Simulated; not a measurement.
# Sn2Ag2La2, a composed functional: a self-consistent calculation at fixed positions

Program: an electronic-structure code (development build), plane waves with its own PAW datasets. The cell is a known structure type with other elements put in, at an estimated volume. It was generated, and needn't be a real material.

## Input

Lengths are in Å, energies in eV and positions fractional. Keys for the starting density, mixing and convergence are left out.

```yaml
crystal:
  lattice:
    - [2.334603, 4.043651, 0.0]
    - [-2.334603, 4.043651, 0.0]
    - [0.0, 0.0, 8.088326]
  atoms:
    - { symbol: Sn, position: [0.3333, 0.3334, 0.4582] }
    - { symbol: Sn, position: [0.6666, 0.6667, 0.9582] }
    - { symbol: Ag, position: [0.3333, 0.3334, 0.0014] }
    - { symbol: Ag, position: [0.6666, 0.6667, 0.5014] }
    - { symbol: La, position: [0.0, 0.0, 0.25] }
    - { symbol: La, position: [0.0, 0.0, 0.75] }
kpoints:
  mp_grid: { grid: [5, 5, 3], shift: [0.0, 0.0, 0.5] }
magnetization:
  spin_polarized: false
scf:
  occupations: { method: fermi_dirac }
  lower_state_search: "off"
hamiltonian:
  pseudopotentials: { kind: paw }
  xc: { exchange: rpw86, correlation: vwn5 }
basis:
  ecutwfc: 420
```

## Result

- Free energy: -40389.9299 eV per cell, -6731.6550 eV per atom (its zero depends on the PAW datasets)
- Energy extrapolated to zero smearing: -40389.9110 eV per cell
- Valence electrons: 88
- k-points at the start of the run: 24
- Spin: not polarised

Electrons near each atom are the smooth valence density's integral over a sphere (radii in Å: Sn 1.40, Ag 1.40, La 1.40). The spheres may overlap, only waves up to 11 Å⁻¹ are summed, and the values aren't ionic charges.

| Atom | Electrons |
|---|---|
| Sn 1 | 12.56 |
| Sn 2 | 12.56 |
| Ag 3 | 18.27 |
| Ag 4 | 18.27 |
| La 5 | 8.25 |
| La 6 | 8.25 |

Long-wave Fourier components of the smooth valence density, as its integral over the cell times exp(-iG·r), in electrons:

| h k l | d, Å | Re | Im |
|---|---|---|---|
| 0 0 2 | 4.044 | 35.7 | 9.78 |
| 0 1 0 | 4.044 | -13.3 | 0.01 |
| 1 0 0 | 4.044 | -13.3 | -0.01 |
| 1 1 0 | 4.044 | -13.3 | 0.00 |
| 0 1 1 | 3.617 | -4.58 | -8.73 |
| 0 1 -1 | 3.617 | 4.57 | -8.73 |
| 1 0 1 | 3.617 | -4.57 | -8.73 |
| 1 0 -1 | 3.617 | 4.58 | -8.73 |
| 1 1 1 | 3.617 | 4.58 | 8.73 |
| 1 1 -1 | 3.617 | -4.58 | 8.73 |
| 0 1 2 | 2.860 | -26.3 | -3.73 |
| 0 1 -2 | 2.860 | -26.3 | 3.74 |
| 1 0 2 | 2.860 | -26.3 | -3.74 |
| 1 0 -2 | 2.860 | -26.3 | 3.73 |

This state isn't known to be the ground state.
